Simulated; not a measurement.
# SnNa2Cl6, PBE: a self-consistent calculation at fixed positions

Program: an electronic-structure code (development build), plane waves with its own PAW datasets. The cell is a known structure type with other elements put in, at an estimated volume. It was generated, and needn't be a real material.

## Input

Lengths are in Å, energies in eV and positions fractional. Keys for the starting density, mixing and convergence are left out.

```yaml
crystal:
  lattice:
    - [0.0, 4.838696, 4.838696]
    - [4.838696, 0.0, 4.838696]
    - [4.838696, 4.838696, 0.0]
  atoms:
    - { symbol: Sn, position: [0.0, 0.0, 0.0] }
    - { symbol: Na, position: [0.25, 0.25, 0.25] }
    - { symbol: Na, position: [0.75, 0.75, 0.75] }
    - { symbol: Cl, position: [0.755, 0.245, 0.245] }
    - { symbol: Cl, position: [0.245, 0.755, 0.245] }
    - { symbol: Cl, position: [0.245, 0.755, 0.755] }
    - { symbol: Cl, position: [0.755, 0.245, 0.755] }
    - { symbol: Cl, position: [0.245, 0.245, 0.755] }
    - { symbol: Cl, position: [0.755, 0.755, 0.245] }
kpoints:
  mp_grid: { grid: [3, 3, 3], shift: [0.0, 0.0, 0.0] }
magnetization:
  spin_polarized: false
scf:
  occupations: { method: fermi_dirac }
  lower_state_search: "off"
hamiltonian:
  pseudopotentials: { kind: paw }
  xc: pbe
basis:
  ecutwfc: 420
```

## Result

- Free energy: -15485.0396 eV per cell, -1720.5600 eV per atom (its zero depends on the PAW datasets)
- Energy extrapolated to zero smearing: -15485.0396 eV per cell
- Valence electrons: 74
- k-points at the start of the run: 4
- Spin: not polarised

Electrons near each atom are the smooth valence density's integral over a sphere (radii in Å: Sn 1.40, Na 1.40, Cl 1.28). The spheres may overlap, only waves up to 11 Å⁻¹ are summed, and the values aren't ionic charges.

| Atom | Electrons |
|---|---|
| Sn 1 | 12.54 |
| Na 2 | 8.05 |
| Na 3 | 8.05 |
| Cl 4 | 6.26 |
| Cl 5 | 6.26 |
| Cl 6 | 6.26 |
| Cl 7 | 6.26 |
| Cl 8 | 6.26 |
| Cl 9 | 6.26 |

Long-wave Fourier components of the smooth valence density, as its integral over the cell times exp(-iG·r), in electrons:

| h k l | d, Å | Re | Im |
|---|---|---|---|
| 0 0 1 | 5.587 | 12.6 | 0.00 |
| 0 1 0 | 5.587 | 12.6 | 0.00 |
| 1 0 0 | 5.587 | 12.6 | 0.00 |
| 1 1 1 | 5.587 | 12.6 | 0.00 |
| 0 1 1 | 4.839 | 6.42 | 0.00 |
| 1 0 1 | 4.839 | 6.42 | 0.00 |
| 1 1 0 | 4.839 | 6.42 | 0.00 |
| 0 1 -1 | 3.421 | 14.3 | 0.00 |
| 1 0 -1 | 3.421 | 14.3 | 0.00 |
| 1 1 2 | 3.421 | 14.3 | 0.00 |
| 1 2 1 | 3.421 | 14.3 | 0.00 |
| 1 -1 0 | 3.421 | 14.3 | 0.00 |
| 2 1 1 | 3.421 | 14.3 | 0.00 |
| 0 1 2 | 2.918 | 7.66 | 0.00 |

This state isn't known to be the ground state.
